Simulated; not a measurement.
# NdP2Pt2, a composed functional: a self-consistent calculation at fixed positions

Program: an electronic-structure code (development build), plane waves with its own PAW datasets. The cell is a known structure type with other elements put in, then strained and with its atoms displaced. It was generated, and needn't be a real material.

## Input

Lengths are in Å, energies in eV and positions fractional. Keys for the starting density, mixing and convergence are left out.

```yaml
crystal:
  lattice:
    - [-0.072434, 4.188543, 0.139896]
    - [3.98898, -0.072434, 0.069697]
    - [1.874635, 1.890176, -4.933653]
  atoms:
    - { symbol: Nd, position: [0.002119, 0.992349, 0.979775] }
    - { symbol: P, position: [0.315949, 0.358937, 0.300158] }
    - { symbol: P, position: [0.649027, 0.625474, 0.732117] }
    - { symbol: Pt, position: [0.775142, 0.26541, 0.491888] }
    - { symbol: Pt, position: [0.217185, 0.770028, 0.483174] }
kpoints:
  mp_grid: { grid: [5, 5, 4], shift: [0.5, 0.5, 0.5] }
magnetization:
  spin_polarized: false
scf:
  occupations: { method: fermi_dirac, width: 0.0188 }
  lower_state_search: "off"
hamiltonian:
  pseudopotentials: { kind: paw }
  xc: { exchange: rpbe, correlation: pbe }
basis:
  ecutwfc: 420
```

## Result

- Free energy: -33932.9215 eV per cell, -6786.5843 eV per atom (its zero depends on the PAW datasets)
- Energy extrapolated to zero smearing: -33932.9076 eV per cell
- Valence electrons: 60
- k-points at the start of the run: 50
- Spin: not polarised

Electrons near each atom are the smooth valence density's integral over a sphere (radii in Å: Nd 1.40, P 1.39, Pt 1.40). The spheres may overlap, only waves up to 11 Å⁻¹ are summed, and the values aren't ionic charges.

| Atom | Electrons |
|---|---|
| Nd 1 | 11.58 |
| P 2 | 5.72 |
| P 3 | 5.15 |
| Pt 4 | 17.63 |
| Pt 5 | 17.65 |

Long-wave Fourier components of the smooth valence density, as its integral over the cell times exp(-iG·r), in electrons:

| h k l | d, Å | Re | Im |
|---|---|---|---|
| 0 0 1 | 5.028 | -20.8 | -0.86 |
| 1 0 0 | 3.955 | 10.8 | -0.30 |
| 1 0 1 | 3.770 | -0.95 | 0.38 |
| 0 1 0 | 3.751 | 5.19 | 0.21 |
| 0 1 1 | 3.660 | 5.38 | 1.59 |
| 1 -1 0 | 2.939 | -11.1 | -3.03 |
| 1 1 1 | 2.832 | -11.2 | 1.35 |
| 1 0 -1 | 2.705 | 5.18 | -0.08 |
| 0 1 -1 | 2.612 | 6.66 | 0.03 |
| 1 -1 -1 | 2.561 | 22.3 | -0.11 |
| 1 1 0 | 2.546 | 22.4 | -1.54 |
| 1 0 2 | 2.533 | 10.9 | 1.83 |
| 0 1 2 | 2.521 | 5.98 | 1.15 |
| 1 -1 1 | 2.514 | 22.1 | 4.06 |

This state isn't known to be the ground state.
